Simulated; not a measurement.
# Os2Ga4, PBE: a self-consistent calculation at fixed positions

Program: an electronic-structure code (development build), plane waves with its own PAW datasets. The cell matches entry 1522721 of the Crystallography Open Database, at 0.971 times its volume per atom.

## Input

Lengths are in Å, energies in eV and positions fractional. Keys for the starting density, mixing and convergence are left out.

```yaml
crystal:
  lattice:
    - [0.0, 2.34665291, 4.33041625]
    - [4.08040365, 0.0, 4.33041625]
    - [4.08040365, 2.34665291, 0.0]
  atoms:
    - { symbol: Os, position: [0.0, 0.0, 0.0] }
    - { symbol: Os, position: [0.25, 0.25, 0.25] }
    - { symbol: Ga, position: [0.67, 0.33, 0.33] }
    - { symbol: Ga, position: [0.33, 0.67, 0.67] }
    - { symbol: Ga, position: [0.58, 0.92, 0.92] }
    - { symbol: Ga, position: [0.92, 0.58, 0.58] }
kpoints:
  mp_grid: { grid: [5, 5, 5], shift: [0.0, 0.5, 0.5] }
magnetization:
  spin_polarized: false
scf:
  occupations: { method: methfessel_paxton, width: 0.0848 }
  lower_state_search: "off"
hamiltonian:
  pseudopotentials: { kind: paw }
  xc: pbe
basis:
  ecutwfc: 420
```

## Result

- Free energy: -37901.8933 eV per cell, -6316.9822 eV per atom (its zero depends on the PAW datasets)
- Energy extrapolated to zero smearing: -37901.8933 eV per cell
- Valence electrons: 84
- k-points at the start of the run: 27
- Spin: not polarised

Electrons near each atom are the smooth valence density's integral over a sphere (radii in Å: Os 1.40, Ga 1.40). The spheres may overlap, only waves up to 11 Å⁻¹ are summed, and the values aren't ionic charges.

| Atom | Electrons |
|---|---|
| Os 1 | 15.05 |
| Os 2 | 15.05 |
| Ga 3 | 12.59 |
| Ga 4 | 12.59 |
| Ga 5 | 12.59 |
| Ga 6 | 12.59 |

Long-wave Fourier components of the smooth valence density, as its integral over the cell times exp(-iG·r), in electrons:

| h k l | d, Å | Re | Im |
|---|---|---|---|
| 0 0 1 | 3.682 | 1.23 | -1.23 |
| 0 1 0 | 3.682 | 1.23 | -1.23 |
| 1 0 0 | 3.682 | 1.23 | -1.23 |
| 1 1 1 | 3.682 | 1.23 | 1.23 |
| 1 0 -1 | 2.970 | -1.28 | 0.00 |
| 1 2 1 | 2.970 | -1.28 | 0.00 |
| 1 1 -1 | 2.354 | -0.82 | 0.82 |
| 1 2 0 | 2.354 | -0.82 | -0.82 |
| 2 1 0 | 2.354 | -0.82 | -0.82 |
| 2 2 1 | 2.354 | -0.82 | 0.82 |
| 0 1 2 | 2.271 | 21.6 | 21.6 |
| 0 2 1 | 2.271 | 21.6 | 21.6 |
| 1 2 2 | 2.271 | 21.6 | -21.6 |
| 1 -1 -1 | 2.271 | 21.6 | 21.6 |

This state isn't known to be the ground state.
